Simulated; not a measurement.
# V2F6, r2SCAN: a self-consistent calculation at fixed positions

Program: an electronic-structure code (development build), plane waves with its own PAW datasets. The cell is a known structure type with other elements put in, at an estimated volume. It was generated, and needn't be a real material.

## Input

Lengths are in Å, energies in eV and positions fractional. Keys for the starting density, mixing and convergence are left out.

```yaml
crystal:
  lattice:
    - [3.95992553, 0.0, 0.0]
    - [0.0, 3.95992553, 0.0]
    - [0.0, 0.0, 7.91985107]
  atoms:
    - { symbol: V, position: [0.0, 0.0, 0.0], spin: 2.0 }
    - { symbol: V, position: [0.0, 0.0, 0.5], spin: 2.0 }
    - { symbol: F, position: [0.5, 0.0, 0.0] }
    - { symbol: F, position: [0.5, 0.0, 0.5] }
    - { symbol: F, position: [0.0, 0.5, 0.0] }
    - { symbol: F, position: [0.0, 0.5, 0.5] }
    - { symbol: F, position: [0.0, 0.0, 0.25] }
    - { symbol: F, position: [0.0, 0.0, 0.75] }
kpoints:
  mp_grid: { grid: [5, 5, 3], shift: [0.5, 0.5, 0.5] }
magnetization:
  spin_polarized: true
scf:
  occupations: { method: fermi_dirac, width: 0.0327 }
hamiltonian:
  pseudopotentials: { kind: paw }
  xc: r2scan
basis:
  ecutwfc: 500
```

## Result

- Free energy: -10701.0866 eV per cell, -1337.6358 eV per atom (its zero depends on the PAW datasets)
- Energy extrapolated to zero smearing: -10701.0863 eV per cell
- Valence electrons: 68
- k-points at the start of the run: 38 (the crystal's symmetry wasn't imposed)
- Spin: collinear
- Total spin moment of the cell: about 4.0 μB

Electrons near each atom are the smooth valence density's integral over a sphere (radii in Å: V 1.40, F 0.96). The spheres may overlap, only waves up to 11 Å⁻¹ are summed, and the values aren't ionic charges. The spin moments are the program's own, from other spheres that don't overlap.

| Atom | Electrons | Spin moment, μB |
|---|---|---|
| V 1 | 12.44 | 1.58 |
| V 2 | 12.44 | 1.58 |
| F 3 | 6.76 | 0.02 |
| F 4 | 6.76 | 0.02 |
| F 5 | 6.76 | 0.02 |
| F 6 | 6.76 | 0.02 |
| F 7 | 6.75 | 0.00 |
| F 8 | 6.75 | 0.00 |

Long-wave Fourier components of the smooth valence density, as the integral over the cell of the density times exp(-iG·r), in electrons:

| h k l | d, Å | Re | Im |
|---|---|---|---|
| 0 0 2 | 3.960 | 31.2 | 0.00 |
| 0 1 0 | 3.960 | 31.2 | 0.00 |
| 1 0 0 | 3.960 | 31.2 | 0.00 |
| 0 1 1 | 3.542 | 0.04 | 0.00 |
| 0 1 -1 | 3.542 | -0.04 | 0.00 |
| 0 1 2 | 2.800 | 4.93 | 0.00 |
| 0 1 -2 | 2.800 | 4.93 | 0.00 |
| 1 0 2 | 2.800 | 5.01 | 0.00 |
| 1 0 -2 | 2.800 | 4.86 | 0.00 |
| 1 1 0 | 2.800 | 4.89 | 0.00 |
| 1 -1 0 | 2.800 | 4.89 | 0.00 |
| 1 1 1 | 2.640 | 0.09 | 0.00 |
| 1 1 -1 | 2.640 | 0.07 | 0.00 |
| 1 -1 1 | 2.640 | -0.09 | 0.00 |

This state isn't known to be the ground state.
